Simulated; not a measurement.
# Co2Cl4, PBE: a self-consistent calculation at fixed positions

Program: an electronic-structure code (development build), plane waves with its own PAW datasets. The cell is a slab in vacuum. It was generated, and needn't be a real material.

## Input

Lengths are in Å, energies in eV and positions fractional. Keys for the starting density, mixing and convergence are left out.

```yaml
crystal:
  lattice:
    - [3.53411, 0.0, 0.0]
    - [1.929472, 5.978799, 0.0]
    - [0.0, 0.0, 14.282942]
  atoms:
    - { symbol: Co, position: [0.754288, 0.959486, 0.11231] }
    - { symbol: Co, position: [0.281267, 0.839981, 0.325999] }
    - { symbol: Cl, position: [0.419601, 0.675755, 0.164303] }
    - { symbol: Cl, position: [0.9474, 0.546405, 0.366306] }
    - { symbol: Cl, position: [0.151573, 0.219176, 0.053353] }
    - { symbol: Cl, position: [0.674626, 0.077902, 0.255651] }
kpoints:
  mp_grid: { grid: [5, 3, 1], shift: [0.0, 0.0, 0.0] }
magnetization:
  spin_polarized: false
scf:
  occupations: { method: fermi_dirac }
  lower_state_search: "off"
hamiltonian:
  pseudopotentials: { kind: paw }
  xc: pbe
basis:
  ecutwfc: 420
```

## Result

- Free energy: -14570.3855 eV per cell, -2428.3976 eV per atom (its zero depends on the PAW datasets)
- Energy extrapolated to zero smearing: -14570.1919 eV per cell
- Valence electrons: 62
- k-points at the start of the run: 8
- Spin: not polarised

Electrons near each atom are the smooth valence density's integral over a sphere (radii in Å: Co 1.39, Cl 1.28). The spheres may overlap, only waves up to 11 Å⁻¹ are summed, and the values aren't ionic charges.

| Atom | Electrons |
|---|---|
| Co 1 | 16.25 |
| Co 2 | 16.03 |
| Cl 3 | 6.12 |
| Cl 4 | 6.10 |
| Cl 5 | 6.11 |
| Cl 6 | 6.23 |

Long-wave Fourier components of the smooth valence density, as its integral over the cell times exp(-iG·r), in electrons:

| h k l | d, Å | Re | Im |
|---|---|---|---|
| 0 0 1 | 14.283 | 10.2 | -45.5 |
| 0 0 2 | 7.141 | -11.6 | -5.43 |
| 0 1 0 | 5.979 | 21.1 | 15.3 |
| 0 1 1 | 5.515 | 25.7 | -22.6 |
| 0 1 -1 | 5.515 | -4.26 | 9.07 |
| 0 0 3 | 4.761 | 9.28 | -13.0 |
| 0 1 2 | 4.584 | -11.3 | -21.4 |
| 0 1 -2 | 4.584 | 2.41 | 0.28 |
| 0 1 3 | 3.724 | 0.36 | -0.34 |
| 0 1 -3 | 3.724 | -0.86 | 8.68 |
| 0 0 4 | 3.571 | -18.6 | -19.1 |
| 1 1 0 | 3.413 | 3.06 | 2.35 |
| 1 0 0 | 3.363 | -1.37 | -0.15 |
| 1 1 1 | 3.320 | -3.62 | 4.39 |

This state isn't known to be the ground state.
